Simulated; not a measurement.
# Cu6Si2, r2SCAN: a self-consistent calculation at fixed positions

Program: an electronic-structure code (development build), plane waves with its own PAW datasets. The cell is a known structure type with other elements put in, then strained and with its atoms displaced. It was generated, and needn't be a real material.

## Input

Lengths are in Å, energies in eV and positions fractional. Keys for the starting density, mixing and convergence are left out.

```yaml
crystal:
  lattice:
    - [4.747115, -0.018266, 0.029752]
    - [-0.018266, 5.006455, 0.077572]
    - [0.029752, 0.077572, 4.671361]
  atoms:
    - { symbol: Cu, position: [0.237926, 0.045443, 0.459296] }
    - { symbol: Cu, position: [0.459385, 0.775676, 0.009456] }
    - { symbol: Cu, position: [0.804466, 0.002907, 0.495649] }
    - { symbol: Cu, position: [0.472476, 0.271259, 0.990442] }
    - { symbol: Cu, position: [0.969965, 0.464954, 0.779023] }
    - { symbol: Cu, position: [0.941181, 0.443376, 0.274841] }
    - { symbol: Si, position: [0.022752, 0.035277, 0.970871] }
    - { symbol: Si, position: [0.491534, 0.464677, 0.550283] }
kpoints:
  mp_grid: { grid: [4, 4, 4], shift: [0.5, 0.5, 0.0] }
magnetization:
  spin_polarized: false
scf:
  occupations: { method: fermi_dirac }
  lower_state_search: "off"
hamiltonian:
  pseudopotentials: { kind: paw }
  xc: r2scan
basis:
  ecutwfc: 500
```

## Result

- Free energy: -41063.3980 eV per cell, -5132.9248 eV per atom (its zero depends on the PAW datasets)
- Energy extrapolated to zero smearing: -41063.3371 eV per cell
- Valence electrons: 122
- k-points at the start of the run: 32
- Spin: not polarised

Electrons near each atom are the smooth valence density's integral over a sphere (radii in Å: Cu 1.40, Si 1.40). The spheres may overlap, only waves up to 11 Å⁻¹ are summed, and the values aren't ionic charges.

| Atom | Electrons |
|---|---|
| Cu 1 | 18.90 |
| Cu 2 | 18.48 |
| Cu 3 | 18.79 |
| Cu 4 | 18.79 |
| Cu 5 | 18.73 |
| Cu 6 | 18.72 |
| Si 7 | 3.47 |
| Si 8 | 3.34 |

Long-wave Fourier components of the smooth valence density, as the integral over the cell of the density times exp(-iG·r), in electrons:

| h k l | d, Å | Re | Im |
|---|---|---|---|
| 0 1 0 | 5.004 | 1.28 | -16.0 |
| 1 0 0 | 4.747 | 6.32 | 0.70 |
| 0 0 1 | 4.669 | 1.00 | -3.62 |
| 0 1 1 | 3.470 | -28.2 | -0.49 |
| 1 -1 0 | 3.457 | -19.1 | -0.26 |
| 1 1 0 | 3.431 | -19.8 | -17.1 |
| 0 1 -1 | 3.361 | -25.8 | 9.70 |
| 1 0 1 | 3.350 | -33.7 | -6.59 |
| 1 0 -1 | 3.308 | -31.9 | -6.60 |
| 1 1 1 | 2.807 | -10.7 | -1.29 |
| 1 -1 -1 | 2.796 | -9.13 | -0.53 |
| 1 -1 1 | 2.762 | -13.0 | -1.12 |
| 1 1 -1 | 2.724 | 6.39 | 1.55 |
| 0 2 0 | 2.502 | 21.9 | 14.4 |

This state isn't known to be the ground state.
